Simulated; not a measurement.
# Ir2V2, HSE06: a self-consistent calculation at fixed positions

Program: an electronic-structure code (development build), plane waves with its own PAW datasets. The cell matches entry 2310206 of the Crystallography Open Database, at 0.975 times its volume per atom.

## Input

Lengths are in Å, energies in eV and positions fractional. Keys for the starting density, mixing and convergence are left out.

```yaml
crystal:
  lattice:
    - [2.871333, 3.349806, 0.0]
    - [2.871333, -3.349806, 0.0]
    - [0.0, 0.0, -2.772663]
  atoms:
    - { symbol: Ir, position: [0.22, 0.78, 0.5], spin: 1.0 }
    - { symbol: Ir, position: [0.78, 0.22, 0.5], spin: -1.0 }
    - { symbol: V, position: [0.28, 0.28, 0.0], spin: 2.0 }
    - { symbol: V, position: [0.72, 0.72, 0.0], spin: -2.0 }
kpoints:
  mp_grid: { grid: [4, 4, 6], shift: [0, 0, 0] }
magnetization:
  spin_polarized: true
scf:
  occupations: { method: fermi_dirac }
hamiltonian:
  pseudopotentials: { kind: paw }
  xc: hse06
basis:
  ecutwfc: 420
```

## Result

- Free energy: -29698.5136 eV per cell, -7424.6284 eV per atom (its zero depends on the PAW datasets)
- Energy extrapolated to zero smearing: -29698.5017 eV per cell
- Valence electrons: 60
- k-points at the start of the run: 40
- Spin: collinear
- Total spin moment of the cell: about 0.0 μB

Electrons near each atom are the smooth valence density's integral over a sphere (radii in Å: Ir 1.40, V 1.40). The spheres may overlap, only waves up to 11 Å⁻¹ are summed, and the values aren't ionic charges. The spin moments are the program's own, from other spheres that don't overlap.

| Atom | Electrons | Spin moment, μB |
|---|---|---|
| Ir 1 | 16.33 | 0.00 |
| Ir 2 | 16.33 | 0.00 |
| V 3 | 12.65 | 1.00 |
| V 4 | 12.65 | -1.00 |

Long-wave Fourier components of the smooth valence density, as its integral over the cell times exp(-iG·r), in electrons:

| h k l | d, Å | Re | Im |
|---|---|---|---|
| 0 1 0 | 4.360 | 1.01 | 0.00 |
| 1 0 0 | 4.360 | 1.01 | 0.00 |
| 1 -1 0 | 3.350 | -2.47 | 0.00 |
| 1 1 0 | 2.871 | 4.20 | 0.00 |
| 0 0 1 | 2.773 | -2.68 | 0.00 |
| 0 1 1 | 2.340 | -5.24 | 0.00 |
| 0 1 -1 | 2.340 | -5.24 | 0.00 |
| 1 0 1 | 2.340 | -5.24 | 0.00 |
| 1 0 -1 | 2.340 | -5.24 | 0.00 |
| 0 2 0 | 2.180 | -23.6 | 0.00 |
| 2 0 0 | 2.180 | -23.6 | 0.00 |
| 1 -1 1 | 2.136 | 24.0 | 0.00 |
| 1 -1 -1 | 2.136 | 24.0 | 0.00 |
| 1 -2 0 | 2.081 | -8.69 | 0.00 |

This state isn't known to be the ground state.
